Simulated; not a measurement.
# Zn2C2O6Sn, a composed functional: a self-consistent calculation at fixed positions

Program: an electronic-structure code (development build), plane waves with its own PAW datasets. The cell is a crystal's, with a point defect. It was generated, and needn't be a real material.

## Input

Lengths are in Å, energies in eV and positions fractional. Keys for the starting density, mixing and convergence are left out.

```yaml
crystal:
  lattice:
    - [5.003413, -0.10241, -0.059094]
    - [-2.590396, 4.518977, -0.06304]
    - [-2.594879, 1.425383, 5.67353]
  atoms:
    - { symbol: Zn, position: [0.971655, 0.98336, 0.988924] }
    - { symbol: Zn, position: [0.47329, 0.487858, 0.500756] }
    - { symbol: C, position: [0.24885, 0.751787, 0.730866] }
    - { symbol: C, position: [0.748742, 0.259813, 0.260273] }
    - { symbol: O, position: [0.474761, 0.713796, 0.742708] }
    - { symbol: O, position: [0.251256, 0.03649, 0.722943] }
    - { symbol: O, position: [0.968022, 0.472194, 0.738007] }
    - { symbol: O, position: [0.515632, 0.280967, 0.25128] }
    - { symbol: O, position: [0.752096, 0.999398, 0.229568] }
    - { symbol: O, position: [0.043911, 0.546224, 0.25528] }
    - { symbol: Sn, position: [0.037958, 0.780015, 0.424368] }
kpoints:
  mp_grid: { grid: [5, 4, 3], shift: [0.0, 0.5, 0.0] }
magnetization:
  spin_polarized: false
scf:
  occupations: { method: fermi_dirac, width: 0.0991 }
  lower_state_search: "off"
hamiltonian:
  pseudopotentials: { kind: paw }
  xc: { exchange: { rpbe: 0.23, slater: 0.77 }, correlation: lda }
basis:
  ecutwfc: 420
```

## Result

- Free energy: -16311.9508 eV per cell, -1482.9046 eV per atom (its zero depends on the PAW datasets)
- Energy extrapolated to zero smearing: -16311.8877 eV per cell
- Valence electrons: 82
- k-points at the start of the run: 30
- Spin: not polarised

Electrons near each atom are the smooth valence density's integral over a sphere (radii in Å: Zn 1.40, C 1.06, O 0.95, Sn 1.40). The spheres may overlap, only waves up to 11 Å⁻¹ are summed, and the values aren't ionic charges.

| Atom | Electrons |
|---|---|
| Zn 1 | 11.05 |
| Zn 2 | 11.21 |
| C 3 | 5.83 |
| C 4 | 5.29 |
| O 5 | 6.05 |
| O 6 | 5.71 |
| O 7 | 5.81 |
| O 8 | 6.02 |
| O 9 | 5.79 |
| O 10 | 5.83 |
| Sn 11 | 13.46 |

Long-wave Fourier components of the smooth valence density, as its integral over the cell times exp(-iG·r), in electrons:

| h k l | d, Å | Re | Im |
|---|---|---|---|
| 0 0 1 | 5.670 | -12.0 | -4.46 |
| 0 1 0 | 4.361 | -0.16 | 10.0 |
| 1 -1 -1 | 4.297 | 6.30 | 8.59 |
| 1 0 0 | 4.118 | 9.62 | -3.01 |
| 1 -1 0 | 3.935 | 5.19 | -8.64 |
| 1 0 -1 | 3.893 | -2.95 | 10.6 |
| 0 1 1 | 3.885 | 10.4 | -7.53 |
| 0 1 -1 | 3.145 | 22.4 | -5.54 |
| 1 -1 -2 | 3.072 | 21.1 | -4.36 |
| 1 0 1 | 2.959 | 20.0 | 2.97 |
| 0 0 2 | 2.835 | -8.16 | 3.79 |
| 1 0 -2 | 2.720 | 4.11 | -7.32 |
| 1 -1 1 | 2.699 | -2.64 | 8.84 |
| 0 1 2 | 2.653 | -2.52 | 5.01 |

This state isn't known to be the ground state.
